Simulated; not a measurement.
# W2Mn2, PBE: a self-consistent calculation at fixed positions

Program: an electronic-structure code (development build), plane waves with its own PAW datasets. The cell is a known structure type with other elements put in, at an estimated volume. It was generated, and needn't be a real material.

## Input

Lengths are in Å, energies in eV and positions fractional. Keys for the starting density, mixing and convergence are left out.

```yaml
crystal:
  lattice:
    - [3.17043975, 0.0, 0.0]
    - [-1.58521987, 2.74568401, 0.0]
    - [0.0, 0.0, 5.91772636]
  atoms:
    - { symbol: W, position: [0.0, 0.0, 0.0], spin: 1.0 }
    - { symbol: W, position: [0.0, 0.0, 0.5], spin: 1.0 }
    - { symbol: Mn, position: [0.3333, 0.6667, 0.25], spin: 4.5 }
    - { symbol: Mn, position: [0.6666, 0.3333, 0.75], spin: -4.5 }
kpoints:
  mp_grid: { grid: [7, 7, 3], shift: [0.0, 0.0, 0.5] }
magnetization:
  spin_polarized: true
scf:
  occupations: { method: gaussian, width: 0.1496 }
hamiltonian:
  pseudopotentials: { kind: paw }
  xc: pbe
basis:
  ecutwfc: 420
```

## Result

- Free energy: -28563.3340 eV per cell, -7140.8335 eV per atom (its zero depends on the PAW datasets)
- Energy extrapolated to zero smearing: -28563.3107 eV per cell
- Valence electrons: 58
- k-points at the start of the run: 50
- Spin: collinear, with every site's spin moment under 0.01 μB

Electrons near each atom are the smooth valence density's integral over a sphere (radii in Å: W 1.40, Mn 1.40). The spheres may overlap, only waves up to 11 Å⁻¹ are summed, and the values aren't ionic charges.

| Atom | Electrons |
|---|---|
| W 1 | 13.07 |
| W 2 | 13.07 |
| Mn 3 | 15.86 |
| Mn 4 | 15.86 |

Long-wave Fourier components of the smooth valence density, as its integral over the cell times exp(-iG·r), in electrons:

| h k l | d, Å | Re | Im |
|---|---|---|---|
| 0 0 2 | 2.959 | -6.34 | 0.00 |
| 0 1 0 | 2.746 | 3.34 | 0.00 |
| 1 0 0 | 2.746 | 3.33 | 0.00 |
| 1 -1 0 | 2.746 | 3.33 | 0.00 |
| 0 1 1 | 2.491 | 15.9 | 0.00 |
| 0 1 -1 | 2.491 | -15.9 | 0.00 |
| 1 0 1 | 2.491 | -15.9 | -0.01 |
| 1 0 -1 | 2.491 | 15.9 | 0.01 |
| 1 -1 1 | 2.491 | 15.9 | 0.01 |
| 1 -1 -1 | 2.491 | -15.9 | -0.01 |
| 0 1 2 | 2.013 | 15.4 | 0.00 |
| 0 1 -2 | 2.013 | 15.4 | 0.00 |
| 1 0 2 | 2.013 | 15.4 | 0.00 |
| 1 0 -2 | 2.013 | 15.4 | 0.00 |

This state isn't known to be the ground state.
